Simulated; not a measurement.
# SiH4, revPBE: a self-consistent calculation at fixed positions

Program: an electronic-structure code (development build), plane waves with its own PAW datasets. The system is an isolated atom, molecule or cluster in a periodic box.

## Input

Lengths are in Å, energies in eV and positions fractional. Keys for the starting density, mixing and convergence are left out.

```yaml
crystal:
  lattice:
    - [12.797044, 0.0, 0.0]
    - [0.0, 12.772943, 0.0]
    - [0.0, 0.0, 12.781727]
  atoms:
    - { symbol: Si, position: [0.516326451, 0.495108761, 0.512580688] }
    - { symbol: H, position: [0.497902695, 0.58279454, 0.550072859] }
    - { symbol: H, position: [0.58358029, 0.496734022, 0.416918734] }
    - { symbol: H, position: [0.41641971, 0.445530927, 0.469773566] }
    - { symbol: H, position: [0.549238446, 0.41720546, 0.583081266] }
kpoints:
  mp_grid: { grid: [1, 1, 1], shift: [0.0, 0.0, 0.0] }
magnetization:
  spin_polarized: false
scf:
  occupations: { method: fermi_dirac }
  lower_state_search: "off"
hamiltonian:
  pseudopotentials: { kind: paw }
  xc: revpbe
basis:
  ecutwfc: 420
```

## Result

- Free energy: -701.0933 eV per cell, -140.2187 eV per atom (its zero depends on the PAW datasets)
- Energy extrapolated to zero smearing: -701.0933 eV per cell
- Valence electrons: 8
- k-points at the start of the run: 1
- Spin: not polarised

Electrons near each atom are the smooth valence density's integral over a sphere (radii in Å: Si 1.40, H 0.66). The spheres may overlap, only waves up to 11 Å⁻¹ are summed, and the values aren't ionic charges.

| Atom | Electrons |
|---|---|
| Si 1 | 4.32 |
| H 2 | 0.89 |
| H 3 | 0.72 |
| H 4 | 0.71 |
| H 5 | 0.77 |

Long-wave Fourier components of the smooth valence density, as its integral over the cell times exp(-iG·r), in electrons:

| h k l | d, Å | Re | Im |
|---|---|---|---|
| 1 0 0 | 12.797 | -7.30 | 0.65 |
| 0 0 1 | 12.782 | -7.30 | 0.38 |
| 0 1 0 | 12.773 | -7.32 | -0.51 |
| 1 0 1 | 9.043 | 6.65 | -0.94 |
| 1 0 -1 | 9.043 | 6.69 | -0.08 |
| 1 1 0 | 9.040 | 6.68 | -0.19 |
| 1 -1 0 | 9.040 | 6.67 | -1.02 |
| 0 1 1 | 9.035 | 6.72 | 0.18 |
| 0 1 -1 | 9.035 | 6.65 | 0.69 |
| 1 1 1 | 7.381 | -6.12 | 0.56 |
| 1 1 -1 | 7.381 | -6.05 | -0.29 |
| 1 -1 1 | 7.381 | -6.09 | 1.04 |
| 1 -1 -1 | 7.381 | -6.13 | 0.63 |
| 2 0 0 | 6.399 | 5.51 | -1.10 |

This state isn't known to be the ground state.
